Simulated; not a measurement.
# Ni2Au4, a composed functional: a self-consistent calculation at fixed positions

Program: an electronic-structure code (development build), plane waves with its own PAW datasets. The cell is a known structure type with other elements put in, then strained and with its atoms displaced. It was generated, and needn't be a real material.

## Input

Lengths are in Å, energies in eV and positions fractional. Keys for the starting density, mixing and convergence are left out.

```yaml
crystal:
  lattice:
    - [-0.002267, 3.520633, 3.517858]
    - [3.499924, 0.007122, 3.508469]
    - [3.520692, 3.532011, -0.013646]
  atoms:
    - { symbol: Ni, position: [0.994622, 0.012109, 0.998444] }
    - { symbol: Ni, position: [0.251199, 0.246306, 0.24837] }
    - { symbol: Au, position: [0.621803, 0.61909, 0.630929] }
    - { symbol: Au, position: [0.139264, 0.615978, 0.629379] }
    - { symbol: Au, position: [0.630952, 0.626991, 0.120794] }
    - { symbol: Au, position: [0.621927, 0.120334, 0.635049] }
kpoints:
  mp_grid: { grid: [3, 3, 3], shift: [0, 0, 0] }
magnetization:
  spin_polarized: false
scf:
  occupations: { method: fermi_dirac, width: 0.0199 }
hamiltonian:
  pseudopotentials: { kind: paw }
  xc: { preset: r2scan0, exx: 0.076 }
basis:
  ecutwfc: 500
```

## Result

The hybrid ran on the mesh above. Its free energy and density were then corrected to a 5×5×5 mesh, by adding the change that an r2SCAN run showed between the two meshes.

- Free energy: -64333.0673 eV per cell, -10722.1779 eV per atom (its zero depends on the PAW datasets)
- Valence electrons: 112
- k-points at the start of the run: 14
- Spin: not polarised

Electrons near each atom are the smooth valence density's integral over a sphere (radii in Å: Ni 1.38, Au 1.40). The spheres may overlap, only waves up to 11 Å⁻¹ are summed, and the values aren't ionic charges.

| Atom | Electrons |
|---|---|
| Ni 1 | 17.28 |
| Ni 2 | 17.28 |
| Au 3 | 18.51 |
| Au 4 | 18.51 |
| Au 5 | 18.45 |
| Au 6 | 18.53 |

Long-wave Fourier components of the smooth valence density, as its integral over the cell times exp(-iG·r), in electrons:

| h k l | d, Å | Re | Im |
|---|---|---|---|
| 0 0 1 | 4.080 | -3.33 | 6.79 |
| 1 0 0 | 4.062 | -6.15 | 4.67 |
| 1 1 1 | 4.059 | -6.65 | -4.33 |
| 0 1 0 | 4.048 | -5.24 | 3.33 |
| 1 0 1 | 3.523 | 0.87 | 0.52 |
| 1 1 0 | 3.520 | -0.12 | -0.83 |
| 0 1 1 | 3.511 | 0.62 | -1.47 |
| 1 0 -1 | 2.494 | 24.7 | 2.66 |
| 1 1 2 | 2.494 | 24.6 | -1.30 |
| 0 1 -1 | 2.491 | 24.6 | 0.11 |
| 2 1 1 | 2.489 | 24.7 | 0.77 |
| 1 -1 0 | 2.480 | 24.6 | 2.08 |
| 1 2 1 | 2.478 | 24.5 | -1.81 |
| 1 0 2 | 2.128 | 22.0 | 22.8 |

This state isn't known to be the ground state.
